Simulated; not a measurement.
# Ba2MoYO6, a composed functional: a self-consistent calculation at fixed positions

Program: an electronic-structure code (development build), plane waves with its own PAW datasets. The cell is a known structure type with other elements put in, then strained and with its atoms displaced. It was generated, and needn't be a real material.

## Input

Lengths are in Å, energies in eV and positions fractional. Keys for the starting density, mixing and convergence are left out.

```yaml
crystal:
  lattice:
    - [-0.19333, 4.012667, 4.058469]
    - [4.025459, -0.137636, 4.002775]
    - [4.090759, 4.022273, -0.202936]
  atoms:
    - { symbol: Ba, position: [0.246854, 0.26581, 0.234646] }
    - { symbol: Ba, position: [0.761282, 0.736651, 0.745936] }
    - { symbol: Mo, position: [0.997892, 0.981668, 0.012099] }
    - { symbol: "Y", position: [0.502054, 0.48951, 0.512095] }
    - { symbol: O, position: [0.745567, 0.24037, 0.259364] }
    - { symbol: O, position: [0.240306, 0.7526, 0.252105] }
    - { symbol: O, position: [0.239643, 0.750282, 0.766877] }
    - { symbol: O, position: [0.758542, 0.240805, 0.746563] }
    - { symbol: O, position: [0.252251, 0.23511, 0.764382] }
    - { symbol: O, position: [0.768805, 0.742783, 0.24683] }
kpoints:
  mp_grid: { grid: [4, 4, 4], shift: [0.0, 0.5, 0.0] }
magnetization:
  spin_polarized: false
scf:
  occupations: { method: fermi_dirac, width: 0.0236 }
  lower_state_search: "off"
hamiltonian:
  pseudopotentials: { kind: paw }
  xc: { exchange: { pbe: 0.63, b88: 0.37 }, correlation: lda }
basis:
  ecutwfc: 420
```

## Result

- Free energy: -24417.1005 eV per cell, -2441.7100 eV per atom (its zero depends on the PAW datasets)
- Energy extrapolated to zero smearing: -24417.0946 eV per cell
- Valence electrons: 81
- k-points at the start of the run: 32
- Spin: not polarised

Electrons near each atom are the smooth valence density's integral over a sphere (radii in Å: Ba 1.40, Mo 1.40, Y 1.40, O 0.95). The spheres may overlap, only waves up to 11 Å⁻¹ are summed, and the values aren't ionic charges.

| Atom | Electrons |
|---|---|
| Ba 1 | 7.43 |
| Ba 2 | 7.42 |
| Mo 3 | 13.08 |
| Y 4 | 9.72 |
| O 5 | 5.75 |
| O 6 | 5.78 |
| O 7 | 5.77 |
| O 8 | 5.79 |
| O 9 | 5.76 |
| O 10 | 5.79 |

Long-wave Fourier components of the smooth valence density, as the integral over the cell of the density times exp(-iG·r), in electrons:

| h k l | d, Å | Re | Im |
|---|---|---|---|
| 0 0 1 | 4.865 | 3.80 | -0.19 |
| 1 0 0 | 4.849 | 4.67 | 0.19 |
| 0 1 0 | 4.767 | 2.49 | 0.64 |
| 1 1 1 | 4.557 | 3.37 | 0.65 |
| 0 1 1 | 4.147 | 16.6 | 0.92 |
| 1 1 0 | 4.124 | 16.5 | 3.02 |
| 1 0 1 | 4.083 | 16.5 | -3.15 |
| 1 0 -1 | 3.021 | 10.9 | -0.49 |
| 1 -1 0 | 2.958 | 10.2 | -2.53 |
| 0 1 -1 | 2.957 | 10.2 | 1.63 |
| 1 1 2 | 2.863 | 9.70 | -0.21 |
| 2 1 1 | 2.849 | 9.69 | 1.25 |
| 1 2 1 | 2.836 | 9.41 | 1.43 |
| 1 -1 -1 | 2.555 | 2.40 | -0.27 |

This state isn't known to be the ground state.
